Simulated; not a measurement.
# Lu4Ru4B8, r2SCAN: a self-consistent calculation at fixed positions

Program: an electronic-structure code (development build), plane waves with its own PAW datasets. The cell is strained, with displaced atoms. It was generated, and needn't be a real material.

## Input

Lengths are in Å, energies in eV and positions fractional. Keys for the starting density, mixing and convergence are left out.

```yaml
crystal:
  lattice:
    - [5.838864, -0.041975, -0.142365]
    - [-0.037784, 5.21151, -0.157305]
    - [-0.154006, -0.189043, 6.204007]
  atoms:
    - { symbol: Lu, position: [0.013114, 0.200606, 0.18284] }
    - { symbol: Lu, position: [0.496404, 0.731013, 0.681004] }
    - { symbol: Lu, position: [0.510141, 0.283112, 0.32339] }
    - { symbol: Lu, position: [0.975012, 0.723012, 0.801984] }
    - { symbol: Ru, position: [0.215093, 0.214712, 0.657226] }
    - { symbol: Ru, position: [0.294288, 0.765964, 0.205182] }
    - { symbol: Ru, position: [0.689923, 0.26518, 0.83841] }
    - { symbol: Ru, position: [0.830759, 0.763915, 0.345403] }
    - { symbol: B, position: [0.327104, 0.063857, 0.985827] }
    - { symbol: B, position: [0.154054, 0.955346, 0.468209] }
    - { symbol: B, position: [0.830126, 0.42438, 0.532771] }
    - { symbol: B, position: [0.615637, 0.550792, 0.03047] }
    - { symbol: B, position: [0.658832, 0.918332, 0.016068] }
    - { symbol: B, position: [0.863274, 0.117811, 0.50182] }
    - { symbol: B, position: [0.133616, 0.596974, 0.45999] }
    - { symbol: B, position: [0.32928, 0.42619, 0.988975] }
kpoints:
  mp_grid: { grid: [3, 4, 3], shift: [0.0, 0.0, 0.0] }
magnetization:
  spin_polarized: false
scf:
  occupations: { method: fermi_dirac, width: 0.05 }
  lower_state_search: "off"
hamiltonian:
  pseudopotentials: { kind: paw }
  xc: r2scan
basis:
  ecutwfc: 500
```

## Result

- Free energy: -83795.2603 eV per cell, -5237.2038 eV per atom (its zero depends on the PAW datasets)
- Energy extrapolated to zero smearing: -83795.2318 eV per cell
- Valence electrons: 188
- k-points at the start of the run: 19
- Spin: not polarised

Electrons near each atom are the smooth valence density's integral over a sphere (radii in Å: Lu 1.40, Ru 1.40, B 1.15). The spheres may overlap, only waves up to 11 Å⁻¹ are summed, and the values aren't ionic charges.

| Atom | Electrons |
|---|---|
| Lu 1 | 23.39 |
| Lu 2 | 23.24 |
| Lu 3 | 23.32 |
| Lu 4 | 23.21 |
| Ru 5 | 15.75 |
| Ru 6 | 15.65 |
| Ru 7 | 15.58 |
| Ru 8 | 15.69 |
| B 9 | 3.04 |
| B 10 | 3.95 |
| B 11 | 3.36 |
| B 12 | 3.31 |
| B 13 | 2.95 |
| B 14 | 3.44 |
| B 15 | 3.20 |
| B 16 | 3.10 |

Long-wave Fourier components of the smooth valence density, as its integral over the cell times exp(-iG·r), in electrons:

| h k l | d, Å | Re | Im |
|---|---|---|---|
| 0 0 1 | 6.190 | -7.31 | -1.33 |
| 1 0 0 | 5.833 | 0.88 | 0.24 |
| 0 1 0 | 5.204 | -0.03 | 0.51 |
| 1 0 -1 | 4.355 | 20.4 | 5.75 |
| 1 0 1 | 4.143 | 9.28 | -0.66 |
| 0 1 -1 | 4.109 | 31.1 | 4.30 |
| 1 -1 0 | 3.916 | 12.6 | -9.77 |
| 0 1 1 | 3.868 | -27.3 | -11.8 |
| 1 1 0 | 3.851 | 8.97 | -1.67 |
| 1 1 -1 | 3.391 | 8.12 | 11.9 |
| 1 -1 1 | 3.328 | -10.8 | -2.07 |
| 1 -1 -1 | 3.291 | -15.6 | 7.26 |
| 1 1 1 | 3.161 | 12.3 | -14.4 |
| 0 0 2 | 3.095 | -56.7 | 2.16 |

This state isn't known to be the ground state.
